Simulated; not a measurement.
# CuEr2Cl4, r2SCAN: a self-consistent calculation at fixed positions

Program: an electronic-structure code (development build), plane waves with its own PAW datasets. The cell is a known structure type with other elements put in, then strained and with its atoms displaced. It was generated, and needn't be a real material.

## Input

Lengths are in Å, energies in eV and positions fractional. Keys for the starting density, mixing and convergence are left out.

```yaml
crystal:
  lattice:
    - [0.001163, 4.673822, -0.00189]
    - [4.669731, 0.001163, -0.009065]
    - [2.34943, 2.340408, -7.217288]
  atoms:
    - { symbol: Cu, position: [0.998674, 0.013232, 0.994618] }
    - { symbol: Er, position: [0.355668, 0.36268, 0.293126] }
    - { symbol: Er, position: [0.660225, 0.64286, 0.696] }
    - { symbol: Cl, position: [0.507851, 0.997109, 0.001206] }
    - { symbol: Cl, position: [0.00113, 0.497663, 0.005725] }
    - { symbol: Cl, position: [0.755405, 0.260517, 0.493669] }
    - { symbol: Cl, position: [0.245735, 0.764037, 0.497809] }
kpoints:
  mp_grid: { grid: [4, 4, 3], shift: [0.0, 0.5, 0.0] }
magnetization:
  spin_polarized: false
scf:
  occupations: { method: fermi_dirac }
  lower_state_search: standard
hamiltonian:
  pseudopotentials: { kind: paw }
  xc: r2scan
basis:
  ecutwfc: 500
```

## Result

- Free energy: -35170.3088 eV per cell, -5024.3298 eV per atom (its zero depends on the PAW datasets)
- Energy extrapolated to zero smearing: -35169.9386 eV per cell
- Valence electrons: 91
- k-points at the start of the run: 24
- Spin: not polarised

Electrons near each atom are the smooth valence density's integral over a sphere (radii in Å: Cu 1.40, Er 1.40, Cl 1.28). The spheres may overlap, only waves up to 11 Å⁻¹ are summed, and the values aren't ionic charges.

| Atom | Electrons |
|---|---|
| Cu 1 | 18.60 |
| Er 2 | 20.02 |
| Er 3 | 20.02 |
| Cl 4 | 6.33 |
| Cl 5 | 6.33 |
| Cl 6 | 6.36 |
| Cl 7 | 6.35 |

Long-wave Fourier components of the smooth valence density, as its integral over the cell times exp(-iG·r), in electrons:

| h k l | d, Å | Re | Im |
|---|---|---|---|
| 0 0 1 | 7.212 | 5.95 | -0.41 |
| 0 1 1 | 4.448 | -2.78 | -0.96 |
| 1 0 1 | 4.447 | -4.93 | 1.12 |
| 1 0 0 | 4.445 | -3.31 | 1.36 |
| 0 1 0 | 4.438 | -5.76 | -1.00 |
| 0 0 2 | 3.606 | 6.53 | -0.68 |
| 0 1 2 | 3.356 | 45.7 | 1.56 |
| 1 0 2 | 3.353 | 44.7 | 1.66 |
| 1 0 -1 | 3.350 | 44.6 | -2.61 |
| 0 1 -1 | 3.343 | 44.1 | -3.39 |
| 1 1 1 | 3.304 | 30.3 | -0.96 |
| 1 -1 0 | 3.303 | 30.2 | 0.14 |
| 1 1 2 | 3.008 | 4.76 | 0.09 |
| 1 -1 -1 | 3.005 | 3.69 | 2.08 |

This state isn't known to be the ground state.
